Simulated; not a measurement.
# CuCrC4N4, r2SCAN: a self-consistent calculation at fixed positions

Program: an electronic-structure code (development build), plane waves with its own PAW datasets. The cell is a known structure type with other elements put in, at an estimated volume. It was generated, and needn't be a real material.

## Input

Lengths are in Å, energies in eV and positions fractional. Keys for the starting density, mixing and convergence are left out.

```yaml
crystal:
  lattice:
    - [5.59668777, 0.0, 0.0]
    - [0.0, 5.59668777, 0.0]
    - [0.0, 0.0, 5.59668777]
  atoms:
    - { symbol: Cu, position: [0.5, 0.5, 0.5] }
    - { symbol: Cr, position: [0.0, 0.0, 0.0] }
    - { symbol: C, position: [0.83125, 0.16875, 0.16875] }
    - { symbol: C, position: [0.16875, 0.16875, 0.83125] }
    - { symbol: C, position: [0.16875, 0.83125, 0.16875] }
    - { symbol: C, position: [0.83125, 0.83125, 0.83125] }
    - { symbol: "N", position: [0.7101, 0.2899, 0.2899] }
    - { symbol: "N", position: [0.2899, 0.2899, 0.7101] }
    - { symbol: "N", position: [0.2899, 0.7101, 0.2899] }
    - { symbol: "N", position: [0.7101, 0.7101, 0.7101] }
kpoints:
  mp_grid: { grid: [3, 3, 3], shift: [0.5, 0.5, 0.5] }
magnetization:
  spin_polarized: false
scf:
  occupations: { method: fermi_dirac, width: 0.015 }
  lower_state_search: "off"
hamiltonian:
  pseudopotentials: { kind: paw }
  xc: r2scan
basis:
  ecutwfc: 500
```

## Result

- Free energy: -12550.3133 eV per cell, -1255.0313 eV per atom (its zero depends on the PAW datasets)
- Energy extrapolated to zero smearing: -12550.3042 eV per cell
- Valence electrons: 69
- k-points at the start of the run: 4
- Spin: not polarised

Electrons near each atom are the smooth valence density's integral over a sphere (radii in Å: Cu 1.40, Cr 1.40, C 1.06, N 1.02). The spheres may overlap, only waves up to 11 Å⁻¹ are summed, and the values aren't ionic charges.

| Atom | Electrons |
|---|---|
| Cu 1 | 18.60 |
| Cr 2 | 16.40 |
| C 3 | 4.98 |
| C 4 | 4.98 |
| C 5 | 4.98 |
| C 6 | 4.98 |
| N 7 | 5.25 |
| N 8 | 5.25 |
| N 9 | 5.25 |
| N 10 | 5.25 |

Long-wave Fourier components of the smooth valence density, as its integral over the cell times exp(-iG·r), in electrons:

| h k l | d, Å | Re | Im |
|---|---|---|---|
| 0 0 1 | 5.597 | -2.96 | 0.00 |
| 0 1 0 | 5.597 | -2.96 | 0.00 |
| 1 0 0 | 5.597 | -2.96 | 0.00 |
| 0 1 1 | 3.958 | 30.7 | 0.00 |
| 0 1 -1 | 3.958 | 30.7 | 0.00 |
| 1 0 1 | 3.958 | 30.7 | 0.00 |
| 1 0 -1 | 3.958 | 30.7 | 0.00 |
| 1 1 0 | 3.958 | 30.7 | 0.00 |
| 1 -1 0 | 3.958 | 30.7 | 0.00 |
| 1 1 1 | 3.231 | -4.07 | -19.4 |
| 1 1 -1 | 3.231 | -4.07 | 19.4 |
| 1 -1 1 | 3.231 | -4.07 | 19.4 |
| 1 -1 -1 | 3.231 | -4.07 | -19.4 |
| 0 0 2 | 2.798 | 7.88 | 0.00 |

This state isn't known to be the ground state.
